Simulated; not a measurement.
# Cd2Se2S, HSE06 with spin-orbit coupling: a self-consistent calculation at fixed positions

Program: an electronic-structure code (development build), plane waves with its own PAW datasets. The cell is a crystal's, with a point defect. It was generated, and needn't be a real material.

## Input

Lengths are in Å, energies in eV and positions fractional. Keys for the starting density, mixing and convergence are left out.

```yaml
crystal:
  lattice:
    - [2.268067, 4.030418, 0.096096]
    - [-2.425701, 4.121428, 0.01227]
    - [0.136689, 0.10202, 7.456858]
  atoms:
    - { symbol: Cd, position: [0.31903, 0.3015, 0.00845] }
    - { symbol: Cd, position: [0.624349, 0.698649, 0.495292] }
    - { symbol: Se, position: [0.285968, 0.333402, 0.412546] }
    - { symbol: Se, position: [0.670018, 0.661358, 0.883861] }
    - { symbol: S, position: [0.87117, 0.999367, 0.258668] }
kpoints:
  mp_grid: { grid: [3, 3, 1], shift: [0, 0, 0] }
magnetization:
  noncollinear: true
  spin_orbit: true
scf:
  occupations: { method: fermi_dirac }
hamiltonian:
  pseudopotentials: { kind: paw_fr }
  xc: hse06
basis:
  ecutwfc: 420
```

## Result

The hybrid ran on the mesh above. Its free energy and density were then corrected to a 5×4×3 mesh, by adding the change that a PBE run showed between the two meshes.

- Free energy: -28356.4189 eV per cell, -5671.2838 eV per atom (its zero depends on the PAW datasets)
- Valence electrons: 78
- k-points at the start of the run: 5
- Spin: spinor wavefunctions, with every site's spin moment under 0.01 μB

Electrons near each atom are the smooth valence density's integral over a sphere (radii in Å: Cd 1.40, Se 1.40, S 1.32). The spheres may overlap, only waves up to 11 Å⁻¹ are summed, and the values aren't ionic charges.

| Atom | Electrons |
|---|---|
| Cd 1 | 18.45 |
| Cd 2 | 18.54 |
| Se 3 | 14.92 |
| Se 4 | 14.88 |
| S 5 | 5.10 |

Long-wave Fourier components of the smooth valence density, as its integral over the cell times exp(-iG·r), in electrons:

| h k l | d, Å | Re | Im |
|---|---|---|---|
| 0 0 1 | 7.451 | -1.84 | -4.59 |
| 0 1 0 | 4.135 | -19.4 | -0.13 |
| 1 1 0 | 4.072 | -31.4 | -2.96 |
| 1 0 0 | 3.996 | -24.0 | -1.55 |
| 0 0 2 | 3.725 | 33.6 | 22.8 |
| 0 1 -1 | 3.644 | 12.9 | -7.56 |
| 1 1 1 | 3.616 | 12.7 | 7.76 |
| 1 0 1 | 3.590 | -8.95 | -10.3 |
| 0 1 1 | 3.587 | -12.4 | -15.7 |
| 1 1 -1 | 3.532 | -15.0 | 9.30 |
| 1 0 -1 | 3.457 | 13.1 | -1.87 |
| 0 1 -2 | 2.793 | -10.4 | 6.53 |
| 1 0 2 | 2.789 | -19.5 | -14.4 |
| 1 1 2 | 2.788 | -16.1 | -12.9 |

This state isn't known to be the ground state.
